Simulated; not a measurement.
# S8Tl4, PBE: a self-consistent calculation at fixed positions

Program: an electronic-structure code (development build), plane waves with its own PAW datasets. The system is an isolated atom, molecule or cluster in a periodic box.

## Input

Lengths are in Å, energies in eV and positions fractional. Keys for the starting density, mixing and convergence are left out.

```yaml
crystal:
  lattice:
    - [21.846532, 0.0, 0.0]
    - [0.0, 13.538675, 0.0]
    - [0.0, 0.0, 15.537707]
  atoms:
    - { symbol: S, position: [0.440979337, 0.489811119, 0.597604108] }
    - { symbol: Tl, position: [0.559983246, 0.486827766, 0.571489489] }
    - { symbol: Tl, position: [0.440748222, 0.509728741, 0.430785576] }
    - { symbol: S, position: [0.619521244, 0.62064182, 0.65654336] }
    - { symbol: S, position: [0.557993784, 0.51090581, 0.404866057] }
    - { symbol: S, position: [0.616539106, 0.331484359, 0.626274196] }
    - { symbol: S, position: [0.383624301, 0.668515641, 0.3732283] }
    - { symbol: Tl, position: [0.322814967, 0.53688734, 0.288836622] }
    - { symbol: S, position: [0.381802489, 0.378440875, 0.347033375] }
    - { symbol: S, position: [0.205426606, 0.533827941, 0.315927681] }
    - { symbol: Tl, position: [0.67799976, 0.465478931, 0.711163378] }
    - { symbol: S, position: [0.794573394, 0.464014097, 0.686151568] }
kpoints:
  mp_grid: { grid: [1, 1, 1], shift: [0.0, 0.0, 0.0] }
magnetization:
  spin_polarized: true
scf:
  occupations: { method: gaussian, width: 0.0107 }
hamiltonian:
  pseudopotentials: { kind: paw }
  xc: pbe
total_charge: -1
basis:
  ecutwfc: 420
```

## Result

- Free energy: -52990.1781 eV per cell, -4415.8482 eV per atom (its zero depends on the PAW datasets)
- Energy extrapolated to zero smearing: -52990.1752 eV per cell
- Valence electrons: 101
- k-points at the start of the run: 1
- Spin: collinear
- Total spin moment of the cell: about 3.0 μB

Electrons near each atom are the smooth valence density's integral over a sphere (radii in Å: S 1.32, Tl 1.40). The spheres may overlap, only waves up to 11 Å⁻¹ are summed, and the values aren't ionic charges. The spin moments are the program's own, from other spheres that don't overlap.

| Atom | Electrons | Spin moment, μB |
|---|---|---|
| S 1 | 5.08 | 0.28 |
| Tl 2 | 11.28 | 0.00 |
| Tl 3 | 11.29 | 0.00 |
| S 4 | 5.10 | 0.09 |
| S 5 | 5.09 | 0.26 |
| S 6 | 5.10 | 0.09 |
| S 7 | 5.09 | 0.09 |
| Tl 8 | 11.21 | 0.00 |
| S 9 | 5.10 | 0.10 |
| S 10 | 4.94 | 0.57 |
| Tl 11 | 11.22 | 0.00 |
| S 12 | 4.95 | 0.56 |

Long-wave Fourier components of the smooth valence density, as its integral over the cell times exp(-iG·r), in electrons:

| h k l | d, Å | Re | Im |
|---|---|---|---|
| 1 0 0 | 21.846 | -60.7 | 0.09 |
| 0 0 1 | 15.538 | -58.4 | 0.33 |
| 0 1 0 | 13.539 | -86.5 | -0.17 |
| 1 0 1 | 12.662 | -3.39 | -0.06 |
| 1 0 -1 | 12.662 | 87.5 | 0.25 |
| 1 1 0 | 11.508 | 60.1 | 0.04 |
| 1 -1 0 | 11.508 | 42.1 | -0.24 |
| 2 0 0 | 10.923 | 3.79 | 0.04 |
| 0 1 1 | 10.207 | 59.1 | -0.06 |
| 0 1 -1 | 10.207 | 40.6 | 0.61 |
| 1 1 1 | 9.248 | -4.87 | -0.21 |
| 1 1 -1 | 9.248 | -75.3 | -0.42 |
| 1 -1 1 | 9.248 | 9.62 | 0.41 |
| 1 -1 -1 | 9.248 | -73.6 | -0.08 |

This state isn't known to be the ground state.
